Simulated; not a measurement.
# Sr2Cu2O4C2LaCa, a composed functional: a self-consistent calculation at fixed positions

Program: an electronic-structure code (development build), plane waves with its own PAW datasets. The cell is a stack of two films. It was generated, and needn't be a real material.

## Input

Lengths are in Å, energies in eV and positions fractional. Keys for the starting density, mixing and convergence are left out.

```yaml
crystal:
  lattice:
    - [3.583485, -0.061444, 0.01467]
    - [1.639782, 9.322346, 0.014374]
    - [0.026752, 0.005191, 6.623706]
  atoms:
    - { symbol: Sr, position: [0.161398, 0.089797, 0.129209] }
    - { symbol: Sr, position: [0.565338, 0.404352, 0.40855] }
    - { symbol: Cu, position: [0.887556, 0.640232, 0.126255], spin: 1.0 }
    - { symbol: Cu, position: [0.780786, 0.88401, 0.416244], spin: 1.0 }
    - { symbol: O, position: [0.791064, 0.867319, 0.10625] }
    - { symbol: O, position: [0.956427, 0.643039, 0.388697] }
    - { symbol: O, position: [0.007235, 0.391298, 0.127957] }
    - { symbol: O, position: [0.683353, 0.108665, 0.365993] }
    - { symbol: C, position: [0.096058, 0.300875, 0.796783] }
    - { symbol: C, position: [0.289601, 0.971084, 0.669322] }
    - { symbol: La, position: [0.678423, 0.133843, 0.732574] }
    - { symbol: Ca, position: [0.522078, 0.51833, 0.895178] }
kpoints:
  mp_grid: { grid: [5, 2, 3], shift: [0.5, 0.5, 0.5] }
magnetization:
  spin_polarized: true
scf:
  occupations: { method: fermi_dirac }
hamiltonian:
  pseudopotentials: { kind: paw }
  xc: { exchange: { rpw86: 0.36, b88: 0.64 }, correlation: vwn5 }
basis:
  ecutwfc: 420
```

## Result

- Free energy: -31589.2254 eV per cell, -2632.4355 eV per atom (its zero depends on the PAW datasets)
- Energy extrapolated to zero smearing: -31589.1261 eV per cell
- Valence electrons: 111
- k-points at the start of the run: 15
- Spin: collinear
- Total spin moment of the cell: about -1.2 μB

Electrons near each atom are the smooth valence density's integral over a sphere (radii in Å: Sr 1.40, Cu 1.40, O 0.95, C 1.06, La 1.40, Ca 1.40). The spheres may overlap, only waves up to 11 Å⁻¹ are summed, and the values aren't ionic charges. The spin moments are the program's own, from other spheres that don't overlap.

| Atom | Electrons | Spin moment, μB |
|---|---|---|
| Sr 1 | 8.17 | 0.00 |
| Sr 2 | 8.08 | 0.00 |
| Cu 3 | 18.99 | -0.02 |
| Cu 4 | 18.26 | -0.31 |
| O 5 | 5.52 | -0.10 |
| O 6 | 5.60 | -0.09 |
| O 7 | 5.56 | 0.08 |
| O 8 | 5.68 | -0.11 |
| C 9 | 3.53 | 0.33 |
| C 10 | 3.42 | -0.77 |
| La 11 | 8.60 | -0.03 |
| Ca 12 | 8.53 | 0.01 |

Long-wave Fourier components of the smooth valence density, as its integral over the cell times exp(-iG·r), in electrons:

| h k l | d, Å | Re | Im |
|---|---|---|---|
| 0 1 0 | 9.349 | 2.49 | 9.00 |
| 0 0 1 | 6.623 | 1.24 | -27.2 |
| 0 1 1 | 5.409 | -0.18 | 2.33 |
| 0 1 -1 | 5.400 | -36.6 | -2.16 |
| 0 2 0 | 4.675 | 11.3 | -4.86 |
| 0 2 1 | 3.822 | -0.48 | -17.5 |
| 0 2 -1 | 3.816 | 0.52 | -19.6 |
| 1 0 0 | 3.540 | 14.8 | 34.4 |
| 1 1 0 | 3.496 | -21.6 | 18.9 |
| 0 0 2 | 3.312 | 3.59 | 1.76 |
| 1 -1 0 | 3.151 | 15.0 | -7.89 |
| 1 0 1 | 3.132 | 27.4 | -28.1 |
| 0 1 2 | 3.123 | 1.55 | 14.9 |
| 0 1 -2 | 3.120 | -4.29 | 7.33 |

This state isn't known to be the ground state.
